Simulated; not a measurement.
# TeK2, PBE with spin-orbit coupling: a self-consistent calculation at fixed positions

Program: an electronic-structure code (development build), plane waves with its own PAW datasets. The cell matches entry 1532221 of the Crystallography Open Database, at 1.002 times its volume per atom.

## Input

Lengths are in Å, energies in eV and positions fractional. Keys for the starting density, mixing and convergence are left out.

```yaml
crystal:
  lattice:
    - [0.0, 4.11871109, 4.11871109]
    - [4.11871109, 0.0, 4.11871109]
    - [4.11871109, 4.11871109, 0.0]
  atoms:
    - { symbol: Te, position: [0.0, 0.0, 0.0] }
    - { symbol: K, position: [0.25, 0.25, 0.25] }
    - { symbol: K, position: [0.75, 0.75, 0.75] }
kpoints:
  mp_grid: { grid: [4, 4, 4], shift: [0.0, 0.0, 0.0] }
magnetization:
  noncollinear: true
  spin_orbit: true
scf:
  occupations: { method: gaussian, width: 0.0947 }
hamiltonian:
  pseudopotentials: { kind: paw_fr }
  xc: pbe
basis:
  ecutwfc: 420
```

## Result

- Free energy: -10061.3898 eV per cell, -3353.7966 eV per atom (its zero depends on the PAW datasets)
- Energy extrapolated to zero smearing: -10061.3898 eV per cell
- Valence electrons: 34
- k-points at the start of the run: 8
- Spin: spinor wavefunctions, with every site's spin moment under 0.01 μB

Electrons near each atom are the smooth valence density's integral over a sphere (radii in Å: Te 1.40, K 1.40). The spheres may overlap, only waves up to 11 Å⁻¹ are summed, and the values aren't ionic charges.

| Atom | Electrons |
|---|---|
| Te 1 | 14.15 |
| K 2 | 7.83 |
| K 3 | 7.83 |

Long-wave Fourier components of the smooth valence density, as its integral over the cell times exp(-iG·r), in electrons:

| h k l | d, Å | Re | Im |
|---|---|---|---|
| 0 0 1 | 4.756 | 12.9 | 0.00 |
| 0 1 0 | 4.756 | 12.9 | 0.00 |
| 1 0 0 | 4.756 | 12.9 | 0.00 |
| 1 1 1 | 4.756 | 12.9 | 0.00 |
| 0 1 1 | 4.119 | -0.71 | 0.00 |
| 1 0 1 | 4.119 | -0.71 | 0.00 |
| 1 1 0 | 4.119 | -0.71 | 0.00 |
| 1 2 1 | 2.912 | 18.9 | 0.00 |
| 2 1 1 | 2.912 | 18.9 | 0.00 |
| 0 1 -1 | 2.912 | 18.9 | 0.00 |
| 1 0 -1 | 2.912 | 18.9 | 0.00 |
| 1 1 2 | 2.912 | 18.9 | 0.00 |
| 1 -1 0 | 2.912 | 18.9 | 0.00 |
| 0 1 2 | 2.484 | 7.66 | 0.00 |

This state isn't known to be the ground state.
